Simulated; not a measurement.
# CoSiMn2S4, a composed functional: a self-consistent calculation at fixed positions

Program: an electronic-structure code (development build), plane waves with its own PAW datasets. The cell is a known structure type with other elements put in, then strained and with its atoms displaced. It was generated, and needn't be a real material.

## Input

Lengths are in Å, energies in eV and positions fractional. Keys for the starting density, mixing and convergence are left out.

```yaml
crystal:
  lattice:
    - [0.040501, 5.262126, 0.077816]
    - [5.26035, 0.040501, -0.013604]
    - [2.663755, 2.575071, -5.326869]
  atoms:
    - { symbol: Co, position: [0.016862, 0.99673, 0.998452] }
    - { symbol: Si, position: [0.485282, 0.47599, 0.029727] }
    - { symbol: Mn, position: [0.777546, 0.230325, 0.519213] }
    - { symbol: Mn, position: [0.216373, 0.762609, 0.491441] }
    - { symbol: S, position: [0.389229, 0.376069, 0.742136] }
    - { symbol: S, position: [0.606704, 0.147575, 0.260271] }
    - { symbol: S, position: [0.839755, 0.855213, 0.747108] }
    - { symbol: S, position: [0.161367, 0.652065, 0.221918] }
kpoints:
  mp_grid: { grid: [4, 4, 4], shift: [0.0, 0.5, 0.0] }
magnetization:
  spin_polarized: false
scf:
  occupations: { method: gaussian, width: 0.194 }
  lower_state_search: "off"
hamiltonian:
  pseudopotentials: { kind: paw }
  xc: { exchange: slater, correlation: none }
basis:
  ecutwfc: 420
```

## Result

- Free energy: -16487.6585 eV per cell, -2060.9573 eV per atom (its zero depends on the PAW datasets)
- Energy extrapolated to zero smearing: -16487.5498 eV per cell
- Valence electrons: 75
- k-points at the start of the run: 32
- Spin: not polarised

Electrons near each atom are the smooth valence density's integral over a sphere (radii in Å: Co 1.39, Si 1.40, Mn 1.40, S 1.32). The spheres may overlap, only waves up to 11 Å⁻¹ are summed, and the values aren't ionic charges.

| Atom | Electrons |
|---|---|
| Co 1 | 16.56 |
| Si 2 | 3.83 |
| Mn 3 | 14.75 |
| Mn 4 | 14.63 |
| S 5 | 5.33 |
| S 6 | 5.49 |
| S 7 | 5.65 |
| S 8 | 5.64 |

Long-wave Fourier components of the smooth valence density, as its integral over the cell times exp(-iG·r), in electrons:

| h k l | d, Å | Re | Im |
|---|---|---|---|
| 0 0 1 | 5.357 | -8.20 | 0.65 |
| 1 0 0 | 4.777 | 15.3 | -1.81 |
| 0 1 1 | 4.732 | 11.4 | 0.92 |
| 0 1 0 | 4.712 | 14.9 | 0.46 |
| 1 0 1 | 4.668 | 4.48 | -1.74 |
| 1 1 1 | 3.748 | -7.40 | -3.35 |
| 1 -1 0 | 3.691 | -6.86 | -2.41 |
| 1 1 0 | 3.096 | 35.2 | 10.4 |
| 1 -1 -1 | 3.074 | 34.2 | -11.3 |
| 1 1 2 | 3.047 | 34.2 | -11.7 |
| 1 -1 1 | 3.006 | 31.6 | 7.65 |
| 1 0 -1 | 2.995 | 10.9 | -2.40 |
| 0 1 2 | 2.962 | 11.0 | 1.42 |
| 0 1 -1 | 2.947 | 7.63 | 0.42 |

This state isn't known to be the ground state.
